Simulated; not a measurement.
# Se8Sr5Tl, r2SCAN: a self-consistent calculation at fixed positions

Program: an electronic-structure code (development build), plane waves with its own PAW datasets. The cell is a known structure type with other elements put in, at an estimated volume. It was generated, and needn't be a real material.

## Input

Lengths are in Å, energies in eV and positions fractional. Keys for the starting density, mixing and convergence are left out.

```yaml
crystal:
  lattice:
    - [0.0, 3.969646, 0.0]
    - [10.326139, -1.984823, 0.0]
    - [2.506073, 0.0, -9.552587]
  atoms:
    - { symbol: Se, position: [0.9262, 0.8524, 0.6613] }
    - { symbol: Se, position: [0.0738, 0.1476, 0.3387] }
    - { symbol: Sr, position: [0.7954, 0.5908, 0.8336] }
    - { symbol: Sr, position: [0.2046, 0.4092, 0.1664] }
    - { symbol: Se, position: [0.6681, 0.3362, 0.007] }
    - { symbol: Se, position: [0.3319, 0.6638, 0.993] }
    - { symbol: Sr, position: [0.1571, 0.3142, 0.5181] }
    - { symbol: Sr, position: [0.8429, 0.6858, 0.4819] }
    - { symbol: Se, position: [0.585, 0.17, 0.6789] }
    - { symbol: Se, position: [0.415, 0.83, 0.3211] }
    - { symbol: Se, position: [0.2604, 0.5208, 0.6575] }
    - { symbol: Se, position: [0.7396, 0.4792, 0.3425] }
    - { symbol: Sr, position: [0.5, 0.0, 0.5] }
    - { symbol: Tl, position: [0.0, 0.0, 0.0] }
kpoints:
  mp_grid: { grid: [5, 2, 2], shift: [0.0, 0.0, 0.0] }
magnetization:
  spin_polarized: false
scf:
  occupations: { method: fermi_dirac, width: 0.0316 }
  lower_state_search: "off"
hamiltonian:
  pseudopotentials: { kind: paw }
  xc: r2scan
basis:
  ecutwfc: 500
```

## Result

- Free energy: -73070.3763 eV per cell, -5219.3126 eV per atom (its zero depends on the PAW datasets)
- Energy extrapolated to zero smearing: -73070.3429 eV per cell
- Valence electrons: 191
- k-points at the start of the run: 12
- Spin: not polarised

Electrons near each atom are the smooth valence density's integral over a sphere (radii in Å: Se 1.40, Sr 1.40, Tl 1.40). The spheres may overlap, only waves up to 11 Å⁻¹ are summed, and the values aren't ionic charges.

| Atom | Electrons |
|---|---|
| Se 1 | 15.12 |
| Se 2 | 15.12 |
| Sr 3 | 8.32 |
| Sr 4 | 8.32 |
| Se 5 | 15.01 |
| Se 6 | 15.01 |
| Sr 7 | 8.32 |
| Sr 8 | 8.32 |
| Se 9 | 15.02 |
| Se 10 | 15.02 |
| Se 11 | 15.14 |
| Se 12 | 15.14 |
| Sr 13 | 8.36 |
| Tl 14 | 11.06 |

Long-wave Fourier components of the smooth valence density, as its integral over the cell times exp(-iG·r), in electrons:

| h k l | d, Å | Re | Im |
|---|---|---|---|
| 0 1 0 | 9.988 | -14.4 | 0.00 |
| 0 0 1 | 9.553 | -21.7 | 0.00 |
| 0 1 1 | 7.990 | -20.0 | 0.00 |
| 0 1 -1 | 6.166 | -5.35 | 0.00 |
| 0 2 0 | 4.994 | 4.31 | 0.00 |
| 0 2 1 | 4.974 | 14.1 | 0.00 |
| 0 1 2 | 4.810 | -8.76 | 0.00 |
| 0 0 2 | 4.776 | 10.6 | 0.00 |
| 0 2 -1 | 4.026 | -16.0 | 0.00 |
| 0 2 2 | 3.995 | 6.91 | 0.00 |
| 0 1 -2 | 3.938 | 3.93 | 0.00 |
| 1 0 0 | 3.893 | -0.54 | 0.00 |
| 1 -1 0 | 3.893 | -0.54 | 0.00 |
| 1 0 1 | 3.670 | -11.9 | 0.00 |

This state isn't known to be the ground state.
